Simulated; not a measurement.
# Ba6Pt3, a composed functional: a self-consistent calculation at fixed positions

Program: an electronic-structure code (development build), plane waves with its own PAW datasets. The system is an isolated atom, molecule or cluster in a periodic box.

## Input

Lengths are in Å, energies in eV and positions fractional. Keys for the starting density, mixing and convergence are left out.

```yaml
crystal:
  lattice:
    - [15.016858, 0.0, 0.0]
    - [0.0, 13.441915, 0.0]
    - [0.0, 0.0, 14.076697]
  atoms:
    - { symbol: Ba, position: [0.545612026, 0.615153325, 0.302672502] }
    - { symbol: Ba, position: [0.283723088, 0.492338183, 0.492242686] }
    - { symbol: Ba, position: [0.450385223, 0.341544471, 0.330178993] }
    - { symbol: Ba, position: [0.540718015, 0.658335625, 0.659604383] }
    - { symbol: Ba, position: [0.716276912, 0.502084798, 0.499461302] }
    - { symbol: Pt, position: [0.413729534, 0.683034068, 0.483036908] }
    - { symbol: Pt, position: [0.489604402, 0.499212162, 0.497331267] }
    - { symbol: Pt, position: [0.582834647, 0.316965932, 0.510123615] }
    - { symbol: Ba, position: [0.450739732, 0.383856722, 0.697327498] }
kpoints:
  mp_grid: { grid: [1, 1, 1], shift: [0.0, 0.0, 0.0] }
magnetization:
  spin_polarized: false
scf:
  occupations: { method: gaussian, width: 0.1697 }
  lower_state_search: "off"
hamiltonian:
  pseudopotentials: { kind: paw }
  xc: { exchange: r2scan, correlation: pbe }
basis:
  ecutwfc: 500
```

## Result

- Free energy: -73382.0778 eV per cell, -8153.5642 eV per atom (its zero depends on the PAW datasets)
- Energy extrapolated to zero smearing: -73381.9527 eV per cell
- Valence electrons: 114
- k-points at the start of the run: 1
- Spin: not polarised

Electrons near each atom are the smooth valence density's integral over a sphere (radii in Å: Ba 1.40, Pt 1.40). The spheres may overlap, only waves up to 11 Å⁻¹ are summed, and the values aren't ionic charges.

| Atom | Electrons |
|---|---|
| Ba 1 | 7.32 |
| Ba 2 | 7.34 |
| Ba 3 | 7.34 |
| Ba 4 | 7.34 |
| Ba 5 | 7.32 |
| Pt 6 | 16.87 |
| Pt 7 | 16.94 |
| Pt 8 | 16.84 |
| Ba 9 | 7.31 |

Long-wave Fourier components of the smooth valence density, as its integral over the cell times exp(-iG·r), in electrons:

| h k l | d, Å | Re | Im |
|---|---|---|---|
| 1 0 0 | 15.017 | -88.4 | -2.19 |
| 0 0 1 | 14.077 | -87.4 | -1.86 |
| 0 1 0 | 13.442 | -74.7 | -0.46 |
| 1 0 1 | 10.270 | 64.2 | 2.83 |
| 1 0 -1 | 10.270 | 66.7 | 0.35 |
| 1 1 0 | 10.016 | 63.5 | 1.88 |
| 1 -1 0 | 10.016 | 47.1 | 1.43 |
| 0 1 1 | 9.722 | 58.5 | 1.28 |
| 0 1 -1 | 9.722 | 56.5 | -1.16 |
| 1 1 1 | 8.161 | -53.7 | -2.12 |
| 1 1 -1 | 8.161 | -51.7 | -0.41 |
| 1 -1 1 | 8.161 | -28.2 | -2.06 |
| 1 -1 -1 | 8.161 | -29.2 | -0.67 |
| 2 0 0 | 7.508 | 44.5 | 3.51 |

This state isn't known to be the ground state.
